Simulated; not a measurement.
# Tl4Lu2Se6, r2SCAN: a self-consistent calculation at fixed positions

Program: an electronic-structure code (development build), plane waves with its own PAW datasets. The cell is a known structure type with other elements put in, at an estimated volume. It was generated, and needn't be a real material.

## Input

Lengths are in Å, energies in eV and positions fractional. Keys for the starting density, mixing and convergence are left out.

```yaml
crystal:
  lattice:
    - [8.191358, 0.0, 0.0]
    - [0.0, 3.898791, 0.0]
    - [-1.38078, 0.0, 10.580829]
  atoms:
    - { symbol: Tl, position: [0.06445, 0.25, 0.65805] }
    - { symbol: Tl, position: [0.93555, 0.75, 0.34195] }
    - { symbol: Tl, position: [0.74973, 0.25, 0.00293] }
    - { symbol: Tl, position: [0.25027, 0.75, 0.99707] }
    - { symbol: Lu, position: [0.4096, 0.25, 0.33423] }
    - { symbol: Lu, position: [0.5904, 0.75, 0.66577] }
    - { symbol: Se, position: [0.13036, 0.25, 0.19044] }
    - { symbol: Se, position: [0.86964, 0.75, 0.80956] }
    - { symbol: Se, position: [0.45271, 0.25, 0.78917] }
    - { symbol: Se, position: [0.54729, 0.75, 0.21083] }
    - { symbol: Se, position: [0.69076, 0.25, 0.51355] }
    - { symbol: Se, position: [0.30924, 0.75, 0.48645] }
kpoints:
  mp_grid: { grid: [3, 5, 2], shift: [0.5, 0.0, 0.0] }
magnetization:
  spin_polarized: false
scf:
  occupations: { method: fermi_dirac }
  lower_state_search: "off"
hamiltonian:
  pseudopotentials: { kind: paw }
  xc: r2scan
basis:
  ecutwfc: 500
```

## Result

- Free energy: -108202.7989 eV per cell, -9016.8999 eV per atom (its zero depends on the PAW datasets)
- Energy extrapolated to zero smearing: -108202.7028 eV per cell
- Valence electrons: 198
- k-points at the start of the run: 12
- Spin: not polarised

Electrons near each atom are the smooth valence density's integral over a sphere (radii in Å: Tl 1.40, Lu 1.40, Se 1.40). The spheres may overlap, only waves up to 11 Å⁻¹ are summed, and the values aren't ionic charges.

| Atom | Electrons |
|---|---|
| Tl 1 | 11.16 |
| Tl 2 | 11.16 |
| Tl 3 | 11.16 |
| Tl 4 | 11.16 |
| Lu 5 | 23.01 |
| Lu 6 | 23.01 |
| Se 7 | 15.05 |
| Se 8 | 15.05 |
| Se 9 | 15.09 |
| Se 10 | 15.09 |
| Se 11 | 15.14 |
| Se 12 | 15.14 |

Long-wave Fourier components of the smooth valence density, as its integral over the cell times exp(-iG·r), in electrons:

| h k l | d, Å | Re | Im |
|---|---|---|---|
| 0 0 1 | 10.581 | -25.1 | 0.00 |
| 1 0 0 | 8.123 | -37.2 | 0.00 |
| 1 0 -1 | 6.888 | 46.7 | 0.00 |
| 1 0 1 | 6.074 | -7.87 | 0.00 |
| 0 0 2 | 5.290 | -26.6 | 0.00 |
| 1 0 -2 | 4.721 | 1.77 | 0.00 |
| 1 0 2 | 4.192 | 17.1 | 0.00 |
| 2 0 0 | 4.061 | 11.8 | 0.00 |
| 2 0 -1 | 3.967 | -14.7 | 0.00 |
| 0 1 1 | 3.658 | -16.1 | 0.00 |
| 0 1 -1 | 3.658 | 16.1 | 0.00 |
| 2 0 1 | 3.637 | -3.39 | 0.00 |
| 0 0 3 | 3.527 | 8.18 | 0.00 |
| 1 1 0 | 3.515 | -12.5 | 0.00 |

This state isn't known to be the ground state.
